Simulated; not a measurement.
# Ge2Tm, a composed functional: a self-consistent calculation at fixed positions

Program: an electronic-structure code (development build), plane waves with its own PAW datasets. The cell is a known structure type with other elements put in, then strained and with its atoms displaced. It was generated, and needn't be a real material.

## Input

Lengths are in Å, energies in eV and positions fractional. Keys for the starting density, mixing and convergence are left out.

```yaml
crystal:
  lattice:
    - [3.868247, -0.020156, -0.012277]
    - [-1.951579, 3.469184, 0.029783]
    - [-0.013201, 0.029359, 4.22639]
  atoms:
    - { symbol: Ge, position: [0.317815, 0.665428, 0.483172] }
    - { symbol: Ge, position: [0.654662, 0.337184, 0.509378] }
    - { symbol: Tm, position: [0.003263, 0.992819, 0.971017] }
kpoints:
  mp_grid: { grid: [5, 5, 4], shift: [0.5, 0.0, 0.0] }
magnetization:
  spin_polarized: false
scf:
  occupations: { method: fermi_dirac }
  lower_state_search: "off"
hamiltonian:
  pseudopotentials: { kind: paw }
  xc: { exchange: { rpbe: 0.17, rpw86: 0.83 }, correlation: lyp }
basis:
  ecutwfc: 420
```

## Result

- Free energy: -21603.4603 eV per cell, -7201.1534 eV per atom (its zero depends on the PAW datasets)
- Energy extrapolated to zero smearing: -21603.3141 eV per cell
- Valence electrons: 51
- k-points at the start of the run: 51
- Spin: not polarised

Electrons near each atom are the smooth valence density's integral over a sphere (radii in Å: Ge 1.40, Tm 1.40). The spheres may overlap, only waves up to 11 Å⁻¹ are summed, and the values aren't ionic charges.

| Atom | Electrons |
|---|---|
| Ge 1 | 13.53 |
| Ge 2 | 13.52 |
| Tm 3 | 21.01 |

Long-wave Fourier components of the smooth valence density, as the integral over the cell of the density times exp(-iG·r), in electrons:

| h k l | d, Å | Re | Im |
|---|---|---|---|
| 0 0 1 | 4.226 | -4.40 | 2.85 |
| 0 1 0 | 3.459 | 6.22 | 0.86 |
| 1 -1 0 | 3.391 | 6.53 | -2.10 |
| 1 0 0 | 3.361 | 6.61 | -1.24 |
| 0 1 1 | 2.695 | 25.1 | 3.50 |
| 1 -1 -1 | 2.661 | 21.8 | -3.06 |
| 0 1 -1 | 2.659 | 22.5 | -2.26 |
| 1 0 1 | 2.632 | 21.8 | 3.17 |
| 1 -1 1 | 2.629 | 24.5 | 2.89 |
| 1 0 -1 | 2.629 | 24.3 | -2.29 |
| 0 0 2 | 2.113 | 26.4 | 5.05 |
| 1 -2 0 | 1.990 | 26.0 | 0.22 |
| 1 1 0 | 1.972 | 25.9 | 1.41 |
| 2 -1 0 | 1.934 | 25.1 | 1.58 |

This state isn't known to be the ground state. Spin polarisation was switched off, and a magnetic state may lie much lower.
